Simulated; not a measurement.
# PdTb, PBE: a self-consistent calculation at fixed positions

Program: an electronic-structure code (development build), plane waves with its own PAW datasets. The cell is a known structure type with other elements put in, at an estimated volume. It was generated, and needn't be a real material.

## Input

Lengths are in Å, energies in eV and positions fractional. Keys for the starting density, mixing and convergence are left out.

```yaml
crystal:
  lattice:
    - [3.452491, 0.0, 0.0]
    - [0.0, 3.452491, 0.0]
    - [0.0, 0.0, 3.452491]
  atoms:
    - { symbol: Pd, position: [0.0, 0.0, 0.0] }
    - { symbol: Tb, position: [0.5, 0.5, 0.5] }
kpoints:
  mp_grid: { grid: [5, 5, 5], shift: [0.5, 0.5, 0.5] }
magnetization:
  spin_polarized: false
scf:
  occupations: { method: gaussian, width: 0.0105 }
  lower_state_search: "off"
hamiltonian:
  pseudopotentials: { kind: paw }
  xc: pbe
basis:
  ecutwfc: 420
```

## Result

- Free energy: -16912.4969 eV per cell, -8456.2484 eV per atom (its zero depends on the PAW datasets)
- Energy extrapolated to zero smearing: -16912.4947 eV per cell
- Valence electrons: 37
- k-points at the start of the run: 10
- Spin: not polarised

Electrons near each atom are the smooth valence density's integral over a sphere (radii in Å: Pd 1.40, Tb 1.40). The spheres may overlap, only waves up to 11 Å⁻¹ are summed, and the values aren't ionic charges.

| Atom | Electrons |
|---|---|
| Pd 1 | 17.35 |
| Tb 2 | 16.98 |

Long-wave Fourier components of the smooth valence density, as the integral over the cell of the density times exp(-iG·r), in electrons:

| h k l | d, Å | Re | Im |
|---|---|---|---|
| 0 0 1 | 3.453 | 0.07 | 0.00 |
| 0 1 0 | 3.453 | 0.07 | 0.00 |
| 1 0 0 | 3.453 | 0.07 | 0.00 |
| 0 1 1 | 2.441 | 19.3 | 0.00 |
| 0 1 -1 | 2.441 | 19.3 | 0.00 |
| 1 0 1 | 2.441 | 19.3 | 0.00 |
| 1 0 -1 | 2.441 | 19.3 | 0.00 |
| 1 1 0 | 2.441 | 19.3 | 0.00 |
| 1 -1 0 | 2.441 | 19.3 | 0.00 |
| 1 1 1 | 1.993 | -0.45 | 0.00 |
| 1 1 -1 | 1.993 | -0.45 | 0.00 |
| 1 -1 1 | 1.993 | -0.45 | 0.00 |
| 1 -1 -1 | 1.993 | -0.45 | 0.00 |
| 0 0 2 | 1.726 | 11.9 | 0.00 |

A later search on this cell and these settings reached a state 51 meV per atom lower, so the state above isn't the ground state. Spin polarisation was switched off, and a magnetic state may lie much lower.
